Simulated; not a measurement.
# Co2Sb2S2, PBE with spin-orbit coupling: a self-consistent calculation at fixed positions

Program: an electronic-structure code (development build), plane waves with its own PAW datasets. The cell is strained, with displaced atoms. It was generated, and needn't be a real material.

## Input

Lengths are in Å, energies in eV and positions fractional. Keys for the starting density, mixing and convergence are left out.

```yaml
crystal:
  lattice:
    - [4.974223, 0.045358, -0.00924]
    - [0.054471, 6.109262, -0.021298]
    - [-0.006841, -0.013131, 3.651531]
  atoms:
    - { symbol: Co, position: [0.300125, 0.96882, 0.973836], spin: 3, spin_axis: [-0.00187, -0.0036, 0.99999] }
    - { symbol: Co, position: [0.706825, 0.508619, 0.509946], spin: 3, spin_axis: [-0.00187, -0.0036, 0.99999] }
    - { symbol: Sb, position: [0.049054, 0.389813, 0.055821] }
    - { symbol: Sb, position: [0.003335, 0.879274, 0.560256] }
    - { symbol: S, position: [0.501925, 0.627846, 0.034801] }
    - { symbol: S, position: [0.547953, 0.137416, 0.45287] }
kpoints:
  mp_grid: { grid: [4, 3, 5], shift: [0.5, 0.0, 0.5] }
magnetization:
  noncollinear: true
  spin_orbit: true
scf:
  occupations: { method: gaussian, width: 0.1117 }
hamiltonian:
  pseudopotentials: { kind: paw_fr }
  xc: pbe
basis:
  ecutwfc: 420
```

## Result

- Free energy: -25031.3713 eV per cell, -4171.8952 eV per atom (its zero depends on the PAW datasets)
- Energy extrapolated to zero smearing: -25031.3634 eV per cell
- Valence electrons: 76
- k-points at the start of the run: 60
- Spin: spinor wavefunctions, with every site's spin moment under 0.01 μB

Electrons near each atom are the smooth valence density's integral over a sphere (radii in Å: Co 1.39, Sb 1.40, S 1.32). The spheres may overlap, only waves up to 11 Å⁻¹ are summed, and the values aren't ionic charges.

| Atom | Electrons |
|---|---|
| Co 1 | 17.05 |
| Co 2 | 17.06 |
| Sb 3 | 13.05 |
| Sb 4 | 13.23 |
| S 5 | 5.49 |
| S 6 | 5.27 |

Long-wave Fourier components of the smooth valence density, as its integral over the cell times exp(-iG·r), in electrons:

| h k l | d, Å | Re | Im |
|---|---|---|---|
| 0 1 0 | 6.108 | -1.03 | 4.34 |
| 1 0 0 | 4.974 | 6.03 | -2.33 |
| 1 1 0 | 3.891 | 0.45 | -23.9 |
| 1 -1 0 | 3.823 | -1.09 | -23.5 |
| 0 0 1 | 3.651 | 0.00 | 1.67 |
| 0 1 -1 | 3.144 | 13.9 | -11.7 |
| 0 1 1 | 3.124 | 4.06 | 0.43 |
| 0 2 0 | 3.054 | 26.1 | 16.0 |
| 1 0 -1 | 2.949 | -1.57 | -27.6 |
| 1 0 1 | 2.938 | -0.24 | -26.0 |
| 1 1 -1 | 2.672 | -13.9 | -15.7 |
| 1 1 1 | 2.653 | -14.1 | -6.41 |
| 1 -1 1 | 2.643 | -8.84 | 17.8 |
| 1 -1 -1 | 2.639 | -22.3 | 11.7 |

This state isn't known to be the ground state.
